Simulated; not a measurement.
# C8Sc6Rh2, a composed functional: a self-consistent calculation at fixed positions

Program: an electronic-structure code (development build), plane waves with its own PAW datasets. The cell is disordered. It was generated, and needn't be a real material.

## Input

Lengths are in Å, energies in eV and positions fractional. Keys for the starting density, mixing and convergence are left out.

```yaml
crystal:
  lattice:
    - [5.353868, 0.077018, 0.836065]
    - [0.294576, 6.389173, 0.71222]
    - [0.318391, -1.135678, 6.00943]
  atoms:
    - { symbol: C, position: [0.708384, 0.491148, 0.235751] }
    - { symbol: C, position: [0.838982, 0.140297, 0.754193] }
    - { symbol: C, position: [0.938694, 0.549838, 0.384107] }
    - { symbol: C, position: [0.791572, 0.835685, 0.440007] }
    - { symbol: Sc, position: [0.609518, 0.909866, 0.015101] }
    - { symbol: Sc, position: [0.15771, 0.788994, 0.877133] }
    - { symbol: Sc, position: [0.587242, 0.458646, 0.845583] }
    - { symbol: Sc, position: [0.384591, 0.98581, 0.503842] }
    - { symbol: C, position: [0.032162, 0.924151, 0.250214] }
    - { symbol: C, position: [0.875353, 0.703634, 0.177234] }
    - { symbol: C, position: [0.840064, 0.74373, 0.685857] }
    - { symbol: C, position: [0.468163, 0.559466, 0.504346] }
    - { symbol: Rh, position: [0.425004, 0.283589, 0.229029] }
    - { symbol: Rh, position: [0.292144, 0.660559, 0.244084] }
    - { symbol: Sc, position: [0.118123, 0.391475, 0.646274] }
    - { symbol: Sc, position: [0.00442, 0.221028, 0.069695] }
kpoints:
  mp_grid: { grid: [4, 3, 3], shift: [0.5, 0.5, 0.0] }
magnetization:
  spin_polarized: false
scf:
  occupations: { method: fermi_dirac }
  lower_state_search: "off"
hamiltonian:
  pseudopotentials: { kind: paw }
  xc: { exchange: { rpbe: 0.23, b88: 0.77 }, correlation: lda }
basis:
  ecutwfc: 420
```

## Result

- Free energy: -27954.0163 eV per cell, -1747.1260 eV per atom (its zero depends on the PAW datasets)
- Energy extrapolated to zero smearing: -27953.8567 eV per cell
- Valence electrons: 132
- k-points at the start of the run: 18
- Spin: not polarised

Electrons near each atom are the smooth valence density's integral over a sphere (radii in Å: C 1.06, Sc 1.40, Rh 1.40). The spheres may overlap, only waves up to 11 Å⁻¹ are summed, and the values aren't ionic charges.

| Atom | Electrons |
|---|---|
| C 1 | 3.89 |
| C 2 | 3.52 |
| C 3 | 3.81 |
| C 4 | 3.88 |
| Sc 5 | 9.86 |
| Sc 6 | 9.97 |
| Sc 7 | 9.74 |
| Sc 8 | 9.72 |
| C 9 | 3.84 |
| C 10 | 4.05 |
| C 11 | 3.68 |
| C 12 | 3.64 |
| Rh 13 | 16.61 |
| Rh 14 | 16.82 |
| Sc 15 | 9.90 |
| Sc 16 | 9.81 |

Long-wave Fourier components of the smooth valence density, as its integral over the cell times exp(-iG·r), in electrons:

| h k l | d, Å | Re | Im |
|---|---|---|---|
| 0 1 0 | 6.390 | -10.4 | 6.27 |
| 0 0 1 | 5.976 | 8.49 | -19.6 |
| 1 0 0 | 5.287 | -8.45 | -15.4 |
| 0 1 -1 | 4.576 | 2.88 | -4.47 |
| 1 0 1 | 4.442 | -10.5 | 18.9 |
| 1 1 0 | 4.274 | 4.05 | 7.68 |
| 0 1 1 | 4.180 | 3.73 | 1.27 |
| 1 -1 0 | 3.899 | 0.03 | 0.91 |
| 1 1 1 | 3.666 | 23.9 | -1.56 |
| 1 -1 1 | 3.628 | -0.82 | 1.69 |
| 1 0 -1 | 3.607 | 12.6 | -4.14 |
| 1 1 -1 | 3.313 | 2.76 | 2.09 |
| 0 2 0 | 3.195 | -9.35 | 9.58 |
| 1 -1 -1 | 2.993 | 4.49 | 5.04 |

This state isn't known to be the ground state.
